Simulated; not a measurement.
# CsTe6, a composed functional: a self-consistent calculation at fixed positions

Program: an electronic-structure code (development build), plane waves with its own PAW datasets. The system is an isolated atom, molecule or cluster in a periodic box.

## Input

Lengths are in Å, energies in eV and positions fractional. Keys for the starting density, mixing and convergence are left out.

```yaml
crystal:
  lattice:
    - [17.419257, 0.0, 0.0]
    - [0.0, 15.511552, 0.0]
    - [0.0, 0.0, 16.873741]
  atoms:
    - { symbol: Cs, position: [0.487078426, 0.525417685, 0.502032485] }
    - { symbol: Te, position: [0.339220892, 0.375878234, 0.597786244] }
    - { symbol: Te, position: [0.306867742, 0.655391795, 0.554821816] }
    - { symbol: Te, position: [0.599308229, 0.575962743, 0.683211453] }
    - { symbol: Te, position: [0.427988882, 0.344608205, 0.36239194] }
    - { symbol: Te, position: [0.398938282, 0.624545822, 0.316788547] }
    - { symbol: Te, position: [0.693132258, 0.540677044, 0.44498021] }
kpoints:
  mp_grid: { grid: [1, 1, 1], shift: [0.0, 0.0, 0.0] }
magnetization:
  spin_polarized: true
scf:
  occupations: { method: fermi_dirac }
hamiltonian:
  pseudopotentials: { kind: paw }
  xc:
    exchange: { pbe: { weight: 1.0, kappa: 0.567, mu: 0.1658 } }
    correlation: pbe
basis:
  ecutwfc: 420
```

## Result

- Free energy: -47164.7728 eV per cell, -6737.8247 eV per atom (its zero depends on the PAW datasets)
- Energy extrapolated to zero smearing: -47164.5190 eV per cell
- Valence electrons: 105
- k-points at the start of the run: 1
- Spin: collinear
- Total spin moment of the cell: about 10.9 μB

Electrons near each atom are the smooth valence density's integral over a sphere (radii in Å: Cs 1.40, Te 1.40). The spheres may overlap, only waves up to 11 Å⁻¹ are summed, and the values aren't ionic charges. The spin moments are the program's own, from other spheres that don't overlap.

| Atom | Electrons | Spin moment, μB |
|---|---|---|
| Cs 1 | 6.68 | 0.04 |
| Te 2 | 13.83 | 1.46 |
| Te 3 | 13.83 | 1.47 |
| Te 4 | 13.85 | 1.38 |
| Te 5 | 13.83 | 1.45 |
| Te 6 | 13.84 | 1.45 |
| Te 7 | 13.85 | 1.38 |

Long-wave Fourier components of the smooth valence density, as its integral over the cell times exp(-iG·r), in electrons:

| h k l | d, Å | Re | Im |
|---|---|---|---|
| 1 0 0 | 17.419 | -67.3 | -21.0 |
| 0 0 1 | 16.874 | -73.8 | -2.81 |
| 0 1 0 | 15.512 | -77.0 | 12.5 |
| 1 0 1 | 12.120 | 39.6 | 21.4 |
| 1 0 -1 | 12.120 | 48.4 | 10.1 |
| 1 1 0 | 11.584 | 45.5 | 1.95 |
| 1 -1 0 | 11.584 | 53.5 | 10.6 |
| 0 1 1 | 11.420 | 51.4 | -7.33 |
| 0 1 -1 | 11.420 | 57.4 | -6.87 |
| 1 1 1 | 9.550 | -23.6 | -10.3 |
| 1 1 -1 | 9.550 | -37.3 | 2.43 |
| 1 -1 1 | 9.550 | -35.3 | -0.66 |
| 1 -1 -1 | 9.550 | -34.4 | -9.13 |
| 2 0 0 | 8.710 | -3.12 | 26.4 |

This state isn't known to be the ground state.
